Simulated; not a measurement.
# HgAs2O6, PBE: a self-consistent calculation at fixed positions

Program: an electronic-structure code (development build), plane waves with its own PAW datasets. The cell is a slab in vacuum. It was generated, and needn't be a real material.

## Input

Lengths are in Å, energies in eV and positions fractional. Keys for the starting density, mixing and convergence are left out.

```yaml
crystal:
  lattice:
    - [5.097946, 0.0, 0.0]
    - [0.032956, 4.94129, 0.0]
    - [0.0, 0.0, 20.24303078]
  atoms:
    - { symbol: Hg, position: [0.985732, 0.769255, 0.49883612] }
    - { symbol: As, position: [0.494671, 0.251756, 0.4279599] }
    - { symbol: As, position: [0.499266, 0.245628, 0.57233334] }
    - { symbol: O, position: [0.304174, 0.118897, 0.4980495] }
    - { symbol: O, position: [0.286451, 0.557704, 0.5801024] }
    - { symbol: O, position: [0.285281, 0.565524, 0.4198976] }
    - { symbol: O, position: [0.70434, 0.94058, 0.42016283] }
    - { symbol: O, position: [0.711383, 0.368213, 0.49907005] }
    - { symbol: O, position: [0.695842, 0.946738, 0.57702344] }
kpoints:
  mp_grid: { grid: [4, 4, 1], shift: [0.0, 0.0, 0.0] }
magnetization:
  spin_polarized: false
scf:
  occupations: { method: fermi_dirac }
  lower_state_search: "off"
hamiltonian:
  pseudopotentials: { kind: paw }
  xc: pbe
efield:
  axis: 3
  dipole_correction: true
basis:
  ecutwfc: 420
```

## Result

- Free energy: -26918.1404 eV per cell, -2990.9045 eV per atom (its zero depends on the PAW datasets)
- Energy extrapolated to zero smearing: -26918.0780 eV per cell
- Valence electrons: 86
- k-points at the start of the run: 10
- Spin: not polarised

Electrons near each atom are the smooth valence density's integral over a sphere (radii in Å: Hg 1.40, As 1.40, O 0.95). The spheres may overlap, only waves up to 11 Å⁻¹ are summed, and the values aren't ionic charges.

| Atom | Electrons |
|---|---|
| Hg 1 | 18.31 |
| As 2 | 14.80 |
| As 3 | 14.82 |
| O 4 | 5.70 |
| O 5 | 5.44 |
| O 6 | 5.45 |
| O 7 | 5.47 |
| O 8 | 5.64 |
| O 9 | 5.54 |

Long-wave Fourier components of the smooth valence density, as its integral over the cell times exp(-iG·r), in electrons:

| h k l | d, Å | Re | Im |
|---|---|---|---|
| 0 0 1 | 20.243 | -79.2 | -0.33 |
| 0 0 2 | 10.121 | 61.0 | 0.57 |
| 0 0 3 | 6.748 | -36.6 | -0.71 |
| 1 0 0 | 5.098 | -17.3 | 0.89 |
| 0 0 4 | 5.061 | 12.5 | 0.74 |
| 1 0 1 | 4.944 | 14.0 | -1.25 |
| 1 0 -1 | 4.944 | 14.1 | -0.77 |
| 0 1 0 | 4.941 | 2.59 | -7.98 |
| 0 1 1 | 4.800 | -2.27 | 6.57 |
| 0 1 -1 | 4.800 | -2.89 | 6.44 |
| 1 0 2 | 4.553 | -5.02 | 1.76 |
| 1 0 -2 | 4.553 | -5.31 | 0.89 |
| 0 1 2 | 4.440 | 2.03 | -2.60 |
| 0 1 -2 | 4.440 | 3.07 | -2.30 |

This state isn't known to be the ground state.
